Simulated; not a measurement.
# SnAuMg, a composed functional: a self-consistent calculation at fixed positions

Program: an electronic-structure code (development build), plane waves with its own PAW datasets. The cell is strained, with displaced atoms. It was generated, and needn't be a real material.

## Input

Lengths are in Å, energies in eV and positions fractional. Keys for the starting density, mixing and convergence are left out.

```yaml
crystal:
  lattice:
    - [-0.042611, 3.104682, 3.178041]
    - [3.162059, -0.039609, 3.175038]
    - [3.157175, 3.096795, -0.034724]
  atoms:
    - { symbol: Sn, position: [0.009345, 0.043658, 0.981963] }
    - { symbol: Au, position: [0.248911, 0.235735, 0.242959] }
    - { symbol: Mg, position: [0.555791, 0.475749, 0.516875] }
kpoints:
  mp_grid: { grid: [3, 3, 3], shift: [0, 0, 0] }
magnetization:
  spin_polarized: false
scf:
  occupations: { method: fermi_dirac }
hamiltonian:
  pseudopotentials: { kind: paw }
  xc: { exchange: pbesol, correlation: pbesol, exx: { coeff: 0.354 } }
basis:
  ecutwfc: 420
```

## Result

The hybrid ran on the mesh above. Its free energy and density were then corrected to a 5×5×5 mesh, by adding the change that a PBEsol run showed between the two meshes.

- Free energy: -20966.1032 eV per cell, -6988.7011 eV per atom (its zero depends on the PAW datasets)
- Valence electrons: 43
- k-points at the start of the run: 14
- Spin: not polarised

Electrons near each atom are the smooth valence density's integral over a sphere (radii in Å: Sn 1.40, Au 1.40, Mg 1.40). The spheres may overlap, only waves up to 11 Å⁻¹ are summed, and the values aren't ionic charges.

| Atom | Electrons |
|---|---|
| Sn 1 | 12.40 |
| Au 2 | 18.17 |
| Mg 3 | 9.06 |

Long-wave Fourier components of the smooth valence density, as its integral over the cell times exp(-iG·r), in electrons:

| h k l | d, Å | Re | Im |
|---|---|---|---|
| 1 0 0 | 3.675 | 2.39 | -11.6 |
| 0 1 0 | 3.671 | 2.78 | -17.3 |
| 0 0 1 | 3.662 | 2.40 | -11.7 |
| 1 1 1 | 3.609 | -0.05 | 13.6 |
| 1 1 0 | 3.194 | 2.92 | -5.43 |
| 0 1 1 | 3.180 | 3.46 | -2.67 |
| 1 0 1 | 3.120 | 2.72 | -3.36 |
| 1 0 -1 | 2.267 | 20.4 | -2.84 |
| 1 -1 0 | 2.244 | 19.6 | -2.36 |
| 0 1 -1 | 2.243 | 19.9 | -0.33 |
| 1 2 1 | 2.240 | 19.5 | -1.87 |
| 2 1 1 | 2.220 | 18.7 | -4.13 |
| 1 1 2 | 2.211 | 19.5 | -1.55 |
| 1 1 -1 | 1.930 | -0.72 | -8.14 |

This state isn't known to be the ground state.
